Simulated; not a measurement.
# Gd4C4B3, PBE: a self-consistent calculation at fixed positions

Program: an electronic-structure code (development build), plane waves with its own PAW datasets. The cell is strained, with displaced atoms. It was generated, and needn't be a real material.

## Input

Lengths are in Å, energies in eV and positions fractional. Keys for the starting density, mixing and convergence are left out.

```yaml
crystal:
  lattice:
    - [3.541103, -0.098266, 0.07147]
    - [-0.11425, 3.740591, -0.048275]
    - [-1.110452, -0.824435, 11.400052]
  atoms:
    - { symbol: Gd, position: [0.192705, 0.968032, 0.350218] }
    - { symbol: Gd, position: [0.798771, 0.022342, 0.650222] }
    - { symbol: Gd, position: [0.615968, 0.44944, 0.138228] }
    - { symbol: Gd, position: [0.409171, 0.563543, 0.865077] }
    - { symbol: C, position: [0.115902, 0.921353, 0.119566] }
    - { symbol: C, position: [0.884252, 0.068251, 0.880153] }
    - { symbol: C, position: [0.690146, 0.45735, 0.328767] }
    - { symbol: C, position: [0.311814, 0.538626, 0.672054] }
    - { symbol: B, position: [0.998022, 0.98698, 0.00242] }
    - { symbol: B, position: [0.750366, 0.48306, 0.457428] }
    - { symbol: B, position: [0.2478, 0.530783, 0.547778] }
kpoints:
  mp_grid: { grid: [5, 5, 2], shift: [0.5, 0.5, 0.5] }
magnetization:
  spin_polarized: false
scf:
  occupations: { method: fermi_dirac }
  lower_state_search: "off"
hamiltonian:
  pseudopotentials: { kind: paw }
  xc: pbe
basis:
  ecutwfc: 420
```

## Result

- Free energy: -38775.8782 eV per cell, -3525.0798 eV per atom (its zero depends on the PAW datasets)
- Energy extrapolated to zero smearing: -38774.4184 eV per cell
- Valence electrons: 97
- k-points at the start of the run: 25
- Spin: not polarised

Electrons near each atom are the smooth valence density's integral over a sphere (radii in Å: Gd 1.40, C 1.06, B 1.15). The spheres may overlap, only waves up to 11 Å⁻¹ are summed, and the values aren't ionic charges.

| Atom | Electrons |
|---|---|
| Gd 1 | 15.92 |
| Gd 2 | 15.93 |
| Gd 3 | 16.09 |
| Gd 4 | 16.07 |
| C 5 | 3.98 |
| C 6 | 3.89 |
| C 7 | 4.05 |
| C 8 | 4.09 |
| B 9 | 3.73 |
| B 10 | 3.19 |
| B 11 | 3.30 |

Long-wave Fourier components of the smooth valence density, as its integral over the cell times exp(-iG·r), in electrons:

| h k l | d, Å | Re | Im |
|---|---|---|---|
| 0 0 1 | 11.409 | 1.63 | -0.14 |
| 0 0 2 | 5.704 | -10.8 | -0.07 |
| 0 0 3 | 3.803 | 4.12 | 0.55 |
| 0 1 0 | 3.722 | -1.01 | 2.11 |
| 0 1 -1 | 3.632 | -14.6 | -0.09 |
| 1 0 0 | 3.526 | -7.29 | 1.74 |
| 0 1 1 | 3.452 | -19.7 | 0.87 |
| 1 0 -1 | 3.447 | -6.85 | 2.00 |
| 1 0 1 | 3.295 | -14.9 | -0.49 |
| 0 1 -2 | 3.248 | 6.09 | -0.14 |
| 1 0 -2 | 3.112 | -20.5 | 0.09 |
| 0 1 2 | 3.001 | -8.70 | 0.36 |
| 1 0 2 | 2.898 | 25.2 | -1.04 |
| 0 0 4 | 2.852 | -39.5 | 0.71 |

This state isn't known to be the ground state.
